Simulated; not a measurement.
# BaInAg2Se4, PBE with spin-orbit coupling: a self-consistent calculation at fixed positions

Program: an electronic-structure code (development build), plane waves with its own PAW datasets. The cell is a known structure type with other elements put in, then strained and with its atoms displaced. It was generated, and needn't be a real material.

## Input

Lengths are in Å, energies in eV and positions fractional. Keys for the starting density, mixing and convergence are left out.

```yaml
crystal:
  lattice:
    - [-3.686787, 3.897561, 4.342729]
    - [3.633571, -3.835722, 4.241691]
    - [3.628938, 3.780835, -4.287106]
  atoms:
    - { symbol: Ba, position: [0.003501, 0.000768, 0.993382] }
    - { symbol: In, position: [0.49363, 0.487584, 0.985295] }
    - { symbol: Ag, position: [0.688281, 0.18752, 0.498141] }
    - { symbol: Ag, position: [0.307151, 0.809192, 0.504891] }
    - { symbol: Se, position: [0.530389, 0.541759, 0.410507] }
    - { symbol: Se, position: [0.140614, 0.130313, 0.603731] }
    - { symbol: Se, position: [0.482757, 0.877604, 0.013405] }
    - { symbol: Se, position: [0.867744, 0.471126, 0.99378] }
kpoints:
  mp_grid: { grid: [3, 3, 4], shift: [0.0, 0.5, 0.0] }
magnetization:
  noncollinear: true
  spin_orbit: true
scf:
  occupations: { method: fermi_dirac, width: 0.0383 }
hamiltonian:
  pseudopotentials: { kind: paw_fr }
  xc: pbe
basis:
  ecutwfc: 420
```

## Result

- Free energy: -48622.4834 eV per cell, -6077.8104 eV per atom (its zero depends on the PAW datasets)
- Energy extrapolated to zero smearing: -48622.4750 eV per cell
- Valence electrons: 125
- k-points at the start of the run: 19
- Spin: spinor wavefunctions, with every site's spin moment under 0.01 μB

Electrons near each atom are the smooth valence density's integral over a sphere (radii in Å: Ba 1.40, In 1.40, Ag 1.40, Se 1.40). The spheres may overlap, only waves up to 11 Å⁻¹ are summed, and the values aren't ionic charges.

| Atom | Electrons |
|---|---|
| Ba 1 | 7.28 |
| In 2 | 11.58 |
| Ag 3 | 17.93 |
| Ag 4 | 17.90 |
| Se 5 | 14.96 |
| Se 6 | 15.04 |
| Se 7 | 14.99 |
| Se 8 | 14.98 |

Long-wave Fourier components of the smooth valence density, as its integral over the cell times exp(-iG·r), in electrons:

| h k l | d, Å | Re | Im |
|---|---|---|---|
| 1 0 0 | 5.763 | -25.6 | -0.07 |
| 0 1 -1 | 5.682 | -24.8 | 0.22 |
| 1 0 -1 | 5.578 | 0.25 | 1.33 |
| 0 1 0 | 5.510 | 0.82 | -0.11 |
| 1 -1 0 | 5.315 | -9.95 | -0.43 |
| 0 0 1 | 5.237 | -10.8 | 1.94 |
| 1 1 -1 | 4.292 | -35.8 | 0.01 |
| 1 -1 1 | 3.839 | 4.69 | 1.79 |
| 1 -1 -1 | 3.631 | 0.43 | -2.37 |
| 2 0 -1 | 3.370 | 31.2 | 35.4 |
| 1 1 0 | 3.321 | 27.0 | -34.0 |
| 1 1 -2 | 3.318 | 30.3 | -35.5 |
| 0 2 -1 | 3.309 | 30.5 | 36.0 |
| 2 -1 0 | 3.193 | 9.24 | -25.1 |

This state isn't known to be the ground state.
